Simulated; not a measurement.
# CsIr4As3, PBE: a self-consistent calculation at fixed positions

Program: an electronic-structure code (development build), plane waves with its own PAW datasets. The cell is a known structure type with other elements put in, at an estimated volume. It was generated, and needn't be a real material.

## Input

Lengths are in Å, energies in eV and positions fractional. Keys for the starting density, mixing and convergence are left out.

```yaml
crystal:
  lattice:
    - [4.200345, 0.0, 0.0]
    - [0.0, 4.200345, 0.0]
    - [0.0, 0.0, 10.625246]
  atoms:
    - { symbol: Cs, position: [0.0, 0.0, 0.5] }
    - { symbol: Ir, position: [0.0, 0.5, 0.15487] }
    - { symbol: Ir, position: [0.5, 0.0, 0.15487] }
    - { symbol: Ir, position: [0.0, 0.5, 0.84513] }
    - { symbol: Ir, position: [0.5, 0.0, 0.84513] }
    - { symbol: As, position: [0.5, 0.5, 0.28373] }
    - { symbol: As, position: [0.5, 0.5, 0.71627] }
    - { symbol: As, position: [0.0, 0.0, 0.0] }
kpoints:
  mp_grid: { grid: [4, 4, 2], shift: [0.0, 0.0, 0.0] }
magnetization:
  spin_polarized: false
scf:
  occupations: { method: fermi_dirac }
  lower_state_search: "off"
hamiltonian:
  pseudopotentials: { kind: paw }
  xc: pbe
basis:
  ecutwfc: 420
```

## Result

- Free energy: -67981.4917 eV per cell, -8497.6865 eV per atom (its zero depends on the PAW datasets)
- Energy extrapolated to zero smearing: -67981.4021 eV per cell
- Valence electrons: 122
- k-points at the start of the run: 12
- Spin: not polarised

Electrons near each atom are the smooth valence density's integral over a sphere (radii in Å: Cs 1.40, Ir 1.40, As 1.40). The spheres may overlap, only waves up to 11 Å⁻¹ are summed, and the values aren't ionic charges.

| Atom | Electrons |
|---|---|
| Cs 1 | 6.69 |
| Ir 2 | 15.87 |
| Ir 3 | 15.87 |
| Ir 4 | 15.87 |
| Ir 5 | 15.87 |
| As 6 | 14.28 |
| As 7 | 14.28 |
| As 8 | 14.21 |

Long-wave Fourier components of the smooth valence density, as its integral over the cell times exp(-iG·r), in electrons:

| h k l | d, Å | Re | Im |
|---|---|---|---|
| 0 0 1 | 10.625 | 36.8 | 0.00 |
| 0 0 2 | 5.313 | -25.6 | 0.00 |
| 0 1 0 | 4.200 | -7.09 | 0.00 |
| 1 0 0 | 4.200 | -7.09 | 0.00 |
| 0 1 1 | 3.906 | 11.9 | 0.00 |
| 0 1 -1 | 3.906 | 11.9 | 0.00 |
| 1 0 1 | 3.906 | 11.9 | 0.00 |
| 1 0 -1 | 3.906 | 11.9 | 0.00 |
| 0 0 3 | 3.542 | -24.3 | 0.00 |
| 0 1 2 | 3.295 | 33.3 | 0.00 |
| 0 1 -2 | 3.295 | 33.3 | 0.00 |
| 1 0 2 | 3.295 | 33.3 | 0.00 |
| 1 0 -2 | 3.295 | 33.3 | 0.00 |
| 1 1 0 | 2.970 | -6.51 | 0.00 |

This state isn't known to be the ground state.
